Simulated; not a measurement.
# Mn2O6Pb2, PBE +U: a self-consistent calculation at fixed positions

Program: an electronic-structure code (development build), plane waves with its own PAW datasets. The cell is a known structure type with other elements put in, at an estimated volume. It was generated, and needn't be a real material.

## Input

Lengths are in Å, energies in eV and positions fractional. Keys for the starting density, mixing and convergence are left out.

```yaml
crystal:
  lattice:
    - [3.86151847, 0.0, 0.0]
    - [0.0, 3.86151847, 0.0]
    - [0.0, 0.0, 7.72303695]
  atoms:
    - { symbol: Mn, position: [0.0, 0.0, 0.0], spin: 3.0 }
    - { symbol: Mn, position: [0.0, 0.0, 0.5], spin: 3.0 }
    - { symbol: O, position: [0.5, 0.0, 0.0] }
    - { symbol: O, position: [0.5, 0.0, 0.5] }
    - { symbol: O, position: [0.0, 0.5, 0.0] }
    - { symbol: O, position: [0.0, 0.5, 0.5] }
    - { symbol: O, position: [0.0, 0.0, 0.25] }
    - { symbol: O, position: [0.0, 0.0, 0.75] }
    - { symbol: Pb, position: [0.5, 0.5, 0.25] }
    - { symbol: Pb, position: [0.5, 0.5, 0.75] }
kpoints:
  mp_grid: { grid: [5, 5, 3], shift: [0.5, 0.5, 0.5] }
magnetization:
  spin_polarized: true
scf:
  occupations: { method: gaussian, width: 0.08 }
hamiltonian:
  pseudopotentials: { kind: paw }
  xc: pbe
  hubbard:
    projectors: all-electron-ortho-atomic
    sites: [{ species: Mn, l: d, u_eff: 5.38 }]
basis:
  ecutwfc: 420
```

## Result

- Free energy: -35007.0324 eV per cell, -3500.7032 eV per atom (its zero depends on the PAW datasets)
- Energy extrapolated to zero smearing: -35007.0266 eV per cell
- Valence electrons: 94
- k-points at the start of the run: 12
- Spin: collinear
- Total spin moment of the cell: about 6.0 μB

Electrons near each atom are the smooth valence density's integral over a sphere (radii in Å: Mn 1.40, O 0.95, Pb 1.40). The spheres may overlap, only waves up to 11 Å⁻¹ are summed, and the values aren't ionic charges. The spin moments are the program's own, from other spheres that don't overlap.

| Atom | Electrons | Spin moment, μB |
|---|---|---|
| Mn 1 | 15.45 | 3.17 |
| Mn 2 | 15.45 | 3.17 |
| O 3 | 5.67 | -0.18 |
| O 4 | 5.67 | -0.18 |
| O 5 | 5.67 | -0.18 |
| O 6 | 5.67 | -0.18 |
| O 7 | 5.67 | -0.17 |
| O 8 | 5.67 | -0.17 |
| Pb 9 | 11.76 | -0.06 |
| Pb 10 | 11.76 | -0.06 |

Long-wave Fourier components of the smooth valence density, as the integral over the cell of the density times exp(-iG·r), in electrons:

| h k l | d, Å | Re | Im |
|---|---|---|---|
| 0 0 2 | 3.861 | 14.8 | 0.00 |
| 0 1 0 | 3.861 | 14.8 | 0.00 |
| 1 0 0 | 3.861 | 14.8 | 0.00 |
| 0 1 2 | 2.731 | 24.2 | 0.00 |
| 0 1 -2 | 2.731 | 24.2 | 0.00 |
| 1 0 2 | 2.731 | 24.2 | 0.00 |
| 1 0 -2 | 2.731 | 24.2 | 0.00 |
| 1 1 0 | 2.731 | 24.2 | 0.00 |
| 1 -1 0 | 2.731 | 24.2 | 0.00 |
| 1 1 2 | 2.229 | -14.6 | 0.00 |
| 1 1 -2 | 2.229 | -14.6 | 0.00 |
| 1 -1 2 | 2.229 | -14.6 | 0.00 |
| 1 -1 -2 | 2.229 | -14.6 | 0.00 |
| 0 0 4 | 1.931 | 39.6 | 0.00 |

This state isn't known to be the ground state.
